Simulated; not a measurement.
# PN6B3Eu4, a composed functional: a self-consistent calculation at fixed positions

Program: an electronic-structure code (development build), plane waves with its own PAW datasets. The cell is a known structure type with other elements put in, then strained and with its atoms displaced. It was generated, and needn't be a real material.

## Input

Lengths are in Å, energies in eV and positions fractional. Keys for the starting density, mixing and convergence are left out.

```yaml
crystal:
  lattice:
    - [-3.740177, 3.720133, 3.690881]
    - [3.798748, -3.764869, 3.794187]
    - [3.77127, 3.795961, -3.735617]
  atoms:
    - { symbol: P, position: [0.01093, 0.001523, 0.001042] }
    - { symbol: "N", position: [0.986261, 0.305573, 0.319002] }
    - { symbol: "N", position: [0.306857, 0.994728, 0.302622] }
    - { symbol: "N", position: [0.996433, 0.681544, 0.667301] }
    - { symbol: "N", position: [0.685178, 0.989495, 0.674791] }
    - { symbol: "N", position: [0.320554, 0.324566, 0.005837] }
    - { symbol: "N", position: [0.687697, 0.679588, 0.008307] }
    - { symbol: B, position: [0.994418, 0.496368, 0.490911] }
    - { symbol: B, position: [0.500998, 0.986181, 0.503068] }
    - { symbol: B, position: [0.504665, 0.513008, 0.991745] }
    - { symbol: Eu, position: [0.51468, 0.51966, 0.5059] }
    - { symbol: Eu, position: [0.498681, 0.992106, 0.991628] }
    - { symbol: Eu, position: [0.993839, 0.996073, 0.503065] }
    - { symbol: Eu, position: [0.003863, 0.501183, 0.007568] }
kpoints:
  mp_grid: { grid: [4, 4, 4], shift: [0.5, 0.0, 0.5] }
magnetization:
  spin_polarized: false
scf:
  occupations: { method: cold, width: 0.0634 }
  lower_state_search: "off"
hamiltonian:
  pseudopotentials: { kind: paw }
  xc:
    exchange: { pbe: { weight: 1.0, kappa: 0.537, mu: 0.1859 } }
    correlation: { pbe: { weight: 1.0, beta: 0.0484 } }
basis:
  ecutwfc: 420
```

## Result

- Free energy: -38405.5226 eV per cell, -2743.2516 eV per atom (its zero depends on the PAW datasets)
- Energy extrapolated to zero smearing: -38405.5415 eV per cell
- Valence electrons: 112
- k-points at the start of the run: 32
- Spin: not polarised

Electrons near each atom are the smooth valence density's integral over a sphere (radii in Å: P 1.39, N 1.02, B 1.15, Eu 1.40). The spheres may overlap, only waves up to 11 Å⁻¹ are summed, and the values aren't ionic charges.

| Atom | Electrons |
|---|---|
| P 1 | 4.09 |
| N 2 | 5.02 |
| N 3 | 4.83 |
| N 4 | 5.02 |
| N 5 | 5.08 |
| N 6 | 4.90 |
| N 7 | 5.16 |
| B 8 | 4.29 |
| B 9 | 3.91 |
| B 10 | 4.39 |
| Eu 11 | 14.75 |
| Eu 12 | 14.74 |
| Eu 13 | 14.75 |
| Eu 14 | 14.74 |

Long-wave Fourier components of the smooth valence density, as its integral over the cell times exp(-iG·r), in electrons:

| h k l | d, Å | Re | Im |
|---|---|---|---|
| 0 1 0 | 5.364 | 3.04 | 3.51 |
| 0 0 1 | 5.356 | 2.69 | 0.02 |
| 0 1 -1 | 5.335 | 2.93 | -2.52 |
| 1 -1 0 | 5.311 | 3.44 | 1.44 |
| 1 0 -1 | 5.281 | 2.20 | -1.11 |
| 1 0 0 | 5.271 | 3.35 | 1.73 |
| 1 -1 -1 | 3.785 | -27.4 | -1.17 |
| 1 -1 1 | 3.758 | -28.0 | 0.43 |
| 1 1 -1 | 3.742 | -27.2 | 0.99 |
| 0 1 1 | 3.099 | -10.4 | -0.53 |
| 1 -2 0 | 3.094 | -10.2 | -0.57 |
| 0 2 -1 | 3.087 | -8.35 | 1.31 |
| 0 1 -2 | 3.083 | -11.6 | 0.69 |
| 1 -2 1 | 3.082 | -10.7 | 0.69 |

This state isn't known to be the ground state.
